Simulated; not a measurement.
# Cu4Pr4Mg2, r2SCAN: a self-consistent calculation at fixed positions

Program: an electronic-structure code (development build), plane waves with its own PAW datasets. The cell is a known structure type with other elements put in, at an estimated volume. It was generated, and needn't be a real material.

## Input

Lengths are in Å, energies in eV and positions fractional. Keys for the starting density, mixing and convergence are left out.

```yaml
crystal:
  lattice:
    - [7.86029393, 0.0, 0.0]
    - [0.0, 7.86029393, 0.0]
    - [0.0, 0.0, 3.93277711]
  atoms:
    - { symbol: Cu, position: [0.3805, 0.8805, 0.0] }
    - { symbol: Cu, position: [0.1195, 0.3805, 0.0] }
    - { symbol: Cu, position: [0.6195, 0.1195, 0.0] }
    - { symbol: Cu, position: [0.8805, 0.6195, 0.0] }
    - { symbol: Pr, position: [0.17368, 0.67368, 0.5] }
    - { symbol: Pr, position: [0.32632, 0.17368, 0.5] }
    - { symbol: Pr, position: [0.82632, 0.32632, 0.5] }
    - { symbol: Pr, position: [0.67368, 0.82632, 0.5] }
    - { symbol: Mg, position: [0.0, 0.0, 0.0] }
    - { symbol: Mg, position: [0.5, 0.5, 0.0] }
kpoints:
  mp_grid: { grid: [3, 3, 5], shift: [0.0, 0.0, 0.5] }
magnetization:
  spin_polarized: true
scf:
  occupations: { method: fermi_dirac, width: 0.0142 }
hamiltonian:
  pseudopotentials: { kind: paw }
  xc: r2scan
basis:
  ecutwfc: 500
```

## Result

- Free energy: -58174.0952 eV per cell, -5817.4095 eV per atom (its zero depends on the PAW datasets)
- Energy extrapolated to zero smearing: -58174.0916 eV per cell
- Valence electrons: 148
- k-points at the start of the run: 23 (the crystal's symmetry wasn't imposed)
- Spin: collinear
- Total spin moment of the cell: about 9.6 μB

Electrons near each atom are the smooth valence density's integral over a sphere (radii in Å: Cu 1.40, Pr 1.40, Mg 1.40). The spheres may overlap, only waves up to 11 Å⁻¹ are summed, and the values aren't ionic charges. The spin moments are the program's own, from other spheres that don't overlap.

| Atom | Electrons | Spin moment, μB |
|---|---|---|
| Cu 1 | 18.51 | -0.01 |
| Cu 2 | 18.51 | -0.01 |
| Cu 3 | 18.51 | -0.01 |
| Cu 4 | 18.51 | -0.01 |
| Pr 5 | 10.43 | 2.22 |
| Pr 6 | 10.43 | 2.22 |
| Pr 7 | 10.43 | 2.22 |
| Pr 8 | 10.43 | 2.22 |
| Mg 9 | 8.88 | -0.02 |
| Mg 10 | 8.88 | 0.01 |

Long-wave Fourier components of the smooth valence density, as its integral over the cell times exp(-iG·r), in electrons:

| h k l | d, Å | Re | Im |
|---|---|---|---|
| 1 1 0 | 5.558 | -28.1 | 0.00 |
| 1 -1 0 | 5.558 | -28.1 | 0.00 |
| 0 0 1 | 3.933 | 50.0 | 0.00 |
| 0 2 0 | 3.930 | 2.77 | 0.00 |
| 2 0 0 | 3.930 | 2.77 | 0.00 |
| 1 2 0 | 3.515 | 22.6 | 0.00 |
| 1 -2 0 | 3.515 | -22.6 | 0.00 |
| 2 1 0 | 3.515 | -22.6 | 0.00 |
| 2 -1 0 | 3.515 | 22.6 | 0.00 |
| 1 1 1 | 3.210 | -12.3 | 0.00 |
| 1 1 -1 | 3.210 | -12.3 | 0.00 |
| 1 -1 1 | 3.210 | -12.3 | 0.00 |
| 1 -1 -1 | 3.210 | -12.3 | 0.00 |
| 0 2 1 | 2.780 | 29.1 | 0.00 |

This state isn't known to be the ground state. An open f shell has many self-consistent states, and a run often ends in a higher one.
